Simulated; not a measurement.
# GaHGeCaTe4Pr2Se2, r2SCAN: a self-consistent calculation at fixed positions

Program: an electronic-structure code (development build), plane waves with its own PAW datasets. The cell is a stack of two films. It was generated, and needn't be a real material.

## Input

Lengths are in Å, energies in eV and positions fractional. Keys for the starting density, mixing and convergence are left out.

```yaml
crystal:
  lattice:
    - [4.304593, -0.00028, 0.000209]
    - [0.000301, -4.599727, 0.001501]
    - [0.000822, -0.00549, 16.914523]
  atoms:
    - { symbol: Ga, position: [0.994684, 0.549868, 0.037032] }
    - { symbol: H, position: [0.983479, 0.915076, 0.037243] }
    - { symbol: Ge, position: [0.971692, 0.395609, 0.187455] }
    - { symbol: Ca, position: [0.482097, 0.987586, 0.11455] }
    - { symbol: Te, position: [0.988295, 0.715076, 0.861156] }
    - { symbol: Te, position: [0.509903, 0.217257, 0.352726] }
    - { symbol: Te, position: [0.995459, 0.723119, 0.352798] }
    - { symbol: Te, position: [0.484079, 0.215219, 0.86167] }
    - { symbol: Pr, position: [0.482933, 0.715402, 0.712238] }
    - { symbol: Pr, position: [0.975484, 0.218863, 0.502064] }
    - { symbol: Se, position: [0.479549, 0.712589, 0.54288] }
    - { symbol: Se, position: [0.981021, 0.212359, 0.672754] }
kpoints:
  mp_grid: { grid: [4, 4, 1], shift: [0.5, 0.5, 0.0] }
magnetization:
  spin_polarized: false
scf:
  occupations: { method: gaussian, width: 0.0372 }
  lower_state_search: standard
hamiltonian:
  pseudopotentials: { kind: paw }
  xc: r2scan
basis:
  ecutwfc: 500
```

## Result

- Free energy: -62769.7460 eV per cell, -5230.8122 eV per atom (its zero depends on the PAW datasets)
- Valence electrons: 160
- Spin: not polarised

Electrons near each atom are the smooth valence density's integral over a sphere (radii in Å: Ga 1.40, H 0.66, Ge 1.40, Ca 1.40, Te 1.40, Pr 1.40, Se 1.40). The spheres may overlap, only waves up to 11 Å⁻¹ are summed, and the values aren't ionic charges.

| Atom | Electrons |
|---|---|
| Ga 1 | 11.90 |
| H 2 | 0.67 |
| Ge 3 | 12.63 |
| Ca 4 | 8.32 |
| Te 5 | 14.06 |
| Te 6 | 14.04 |
| Te 7 | 14.04 |
| Te 8 | 14.04 |
| Pr 9 | 10.31 |
| Pr 10 | 10.31 |
| Se 11 | 15.08 |
| Se 12 | 15.08 |

Long-wave Fourier components of the smooth valence density, as its integral over the cell times exp(-iG·r), in electrons:

| h k l | d, Å | Re | Im |
|---|---|---|---|
| 0 0 1 | 16.915 | -10.7 | 7.13 |
| 0 0 2 | 8.457 | -3.83 | 7.44 |
| 0 0 3 | 5.638 | -3.68 | -4.38 |
| 0 1 0 | 4.600 | -11.3 | -2.83 |
| 0 1 1 | 4.439 | -12.4 | 6.84 |
| 0 1 -1 | 4.438 | -2.22 | -4.72 |
| 1 0 0 | 4.305 | 15.8 | 2.71 |
| 0 0 4 | 4.229 | -28.5 | -13.3 |
| 1 0 1 | 4.172 | 13.0 | -8.36 |
| 1 0 -1 | 4.171 | 8.12 | 7.59 |
| 0 1 2 | 4.042 | -5.81 | 15.3 |
| 0 1 -2 | 4.040 | 0.89 | 7.50 |
| 1 0 2 | 3.836 | -2.28 | -8.48 |
| 1 0 -2 | 3.836 | -2.71 | 5.12 |

This state isn't known to be the ground state.
